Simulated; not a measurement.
# SbBa2O6Sc, PBE: a self-consistent calculation at fixed positions

Program: an electronic-structure code (development build), plane waves with its own PAW datasets. The cell is a known structure type with other elements put in, then strained and with its atoms displaced. It was generated, and needn't be a real material.

## Input

Lengths are in Å, energies in eV and positions fractional. Keys for the starting density, mixing and convergence are left out.

```yaml
crystal:
  lattice:
    - [0.012116, 4.128614, 4.162424]
    - [4.085273, 0.006306, 4.168234]
    - [4.050732, 4.099884, 0.040846]
  atoms:
    - { symbol: Sb, position: [0.003804, 0.995015, 0.993651] }
    - { symbol: Ba, position: [0.261156, 0.247236, 0.235012] }
    - { symbol: Ba, position: [0.756411, 0.74087, 0.747264] }
    - { symbol: O, position: [0.750729, 0.242569, 0.244398] }
    - { symbol: O, position: [0.225678, 0.753118, 0.255354] }
    - { symbol: O, position: [0.245122, 0.771446, 0.749654] }
    - { symbol: O, position: [0.77351, 0.22943, 0.762977] }
    - { symbol: O, position: [0.219078, 0.240678, 0.787953] }
    - { symbol: O, position: [0.77179, 0.7617, 0.241257] }
    - { symbol: Sc, position: [0.514032, 0.48273, 0.501797] }
kpoints:
  mp_grid: { grid: [4, 4, 4], shift: [0.5, 0.0, 0.5] }
magnetization:
  spin_polarized: false
scf:
  occupations: { method: fermi_dirac }
  lower_state_search: "off"
hamiltonian:
  pseudopotentials: { kind: paw }
  xc: pbe
basis:
  ecutwfc: 420
```

## Result

- Free energy: -23934.9805 eV per cell, -2393.4980 eV per atom (its zero depends on the PAW datasets)
- Energy extrapolated to zero smearing: -23934.9805 eV per cell
- Valence electrons: 82
- k-points at the start of the run: 32
- Spin: not polarised

Electrons near each atom are the smooth valence density's integral over a sphere (radii in Å: Sb 1.40, Ba 1.40, O 0.95, Sc 1.40). The spheres may overlap, only waves up to 11 Å⁻¹ are summed, and the values aren't ionic charges.

| Atom | Electrons |
|---|---|
| Sb 1 | 14.40 |
| Ba 2 | 7.41 |
| Ba 3 | 7.41 |
| O 4 | 5.74 |
| O 5 | 5.72 |
| O 6 | 5.78 |
| O 7 | 5.79 |
| O 8 | 5.76 |
| O 9 | 5.75 |
| Sc 10 | 9.83 |

Long-wave Fourier components of the smooth valence density, as its integral over the cell times exp(-iG·r), in electrons:

| h k l | d, Å | Re | Im |
|---|---|---|---|
| 1 1 1 | 4.763 | 6.09 | 0.36 |
| 0 1 0 | 4.754 | 5.46 | -0.53 |
| 1 0 0 | 4.745 | 6.62 | 0.51 |
| 0 0 1 | 4.701 | 5.61 | 0.38 |
| 1 1 0 | 4.145 | 18.4 | 0.49 |
| 1 0 1 | 4.111 | 18.3 | -0.36 |
| 0 1 1 | 4.062 | 18.1 | -0.28 |
| 2 1 1 | 2.931 | 12.8 | -0.05 |
| 1 2 1 | 2.918 | 12.4 | 3.58 |
| 0 1 -1 | 2.906 | 12.4 | -1.75 |
| 1 -1 0 | 2.897 | 12.2 | -2.00 |
| 1 0 -1 | 2.885 | 12.3 | -2.17 |
| 1 1 2 | 2.881 | 11.9 | 0.35 |
| 2 2 1 | 2.505 | 2.19 | 0.42 |

This state isn't known to be the ground state.
